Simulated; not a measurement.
# SeRb2Cl6, r2SCAN: a self-consistent calculation at fixed positions

Program: an electronic-structure code (development build), plane waves with its own PAW datasets. The cell is strained, with displaced atoms. It was generated, and needn't be a real material.

## Input

Lengths are in Å, energies in eV and positions fractional. Keys for the starting density, mixing and convergence are left out.

```yaml
crystal:
  lattice:
    - [-0.016797, 5.078877, 5.078088]
    - [5.056414, 0.009829, 5.051462]
    - [5.061071, 5.056909, 0.005171]
  atoms:
    - { symbol: Se, position: [0.024273, 0.003699, 0.973933] }
    - { symbol: Rb, position: [0.243204, 0.26009, 0.242901] }
    - { symbol: Rb, position: [0.738828, 0.728846, 0.77709] }
    - { symbol: Cl, position: [0.759192, 0.251548, 0.263348] }
    - { symbol: Cl, position: [0.27586, 0.733935, 0.256739] }
    - { symbol: Cl, position: [0.251233, 0.748185, 0.752885] }
    - { symbol: Cl, position: [0.777257, 0.245169, 0.758377] }
    - { symbol: Cl, position: [0.24692, 0.243533, 0.739508] }
    - { symbol: Cl, position: [0.74979, 0.748596, 0.243518] }
kpoints:
  mp_grid: { grid: [3, 3, 3], shift: [0.0, 0.5, 0.0] }
magnetization:
  spin_polarized: false
scf:
  occupations: { method: fermi_dirac, width: 0.022 }
  lower_state_search: "off"
hamiltonian:
  pseudopotentials: { kind: paw }
  xc: r2scan
basis:
  ecutwfc: 500
```

## Result

- Free energy: -18546.5168 eV per cell, -2060.7241 eV per atom (its zero depends on the PAW datasets)
- Energy extrapolated to zero smearing: -18546.5168 eV per cell
- Valence electrons: 76
- k-points at the start of the run: 14
- Spin: not polarised

Electrons near each atom are the smooth valence density's integral over a sphere (radii in Å: Se 1.40, Rb 1.40, Cl 1.28). The spheres may overlap, only waves up to 11 Å⁻¹ are summed, and the values aren't ionic charges.

| Atom | Electrons |
|---|---|
| Se 1 | 14.63 |
| Rb 2 | 7.44 |
| Rb 3 | 7.44 |
| Cl 4 | 6.12 |
| Cl 5 | 6.13 |
| Cl 6 | 6.15 |
| Cl 7 | 6.17 |
| Cl 8 | 6.17 |
| Cl 9 | 6.13 |

Long-wave Fourier components of the smooth valence density, as the integral over the cell of the density times exp(-iG·r), in electrons:

| h k l | d, Å | Re | Im |
|---|---|---|---|
| 1 0 0 | 5.873 | 14.1 | -2.03 |
| 1 1 1 | 5.847 | 14.1 | -0.24 |
| 0 0 1 | 5.839 | 14.8 | 1.83 |
| 0 1 0 | 5.832 | 12.2 | -0.25 |
| 0 1 1 | 5.067 | 11.2 | 3.87 |
| 1 0 1 | 5.063 | 11.6 | 2.37 |
| 1 1 0 | 5.062 | 11.2 | -5.39 |
| 2 1 1 | 3.591 | 13.3 | -0.21 |
| 1 0 -1 | 3.589 | 12.3 | -3.26 |
| 1 -1 0 | 3.586 | 13.1 | 0.89 |
| 1 1 2 | 3.577 | 13.0 | 5.47 |
| 1 2 1 | 3.574 | 13.0 | -0.74 |
| 0 1 -1 | 3.568 | 12.6 | -1.49 |
| 1 -1 -1 | 3.062 | 10.2 | -3.04 |

This state isn't known to be the ground state.
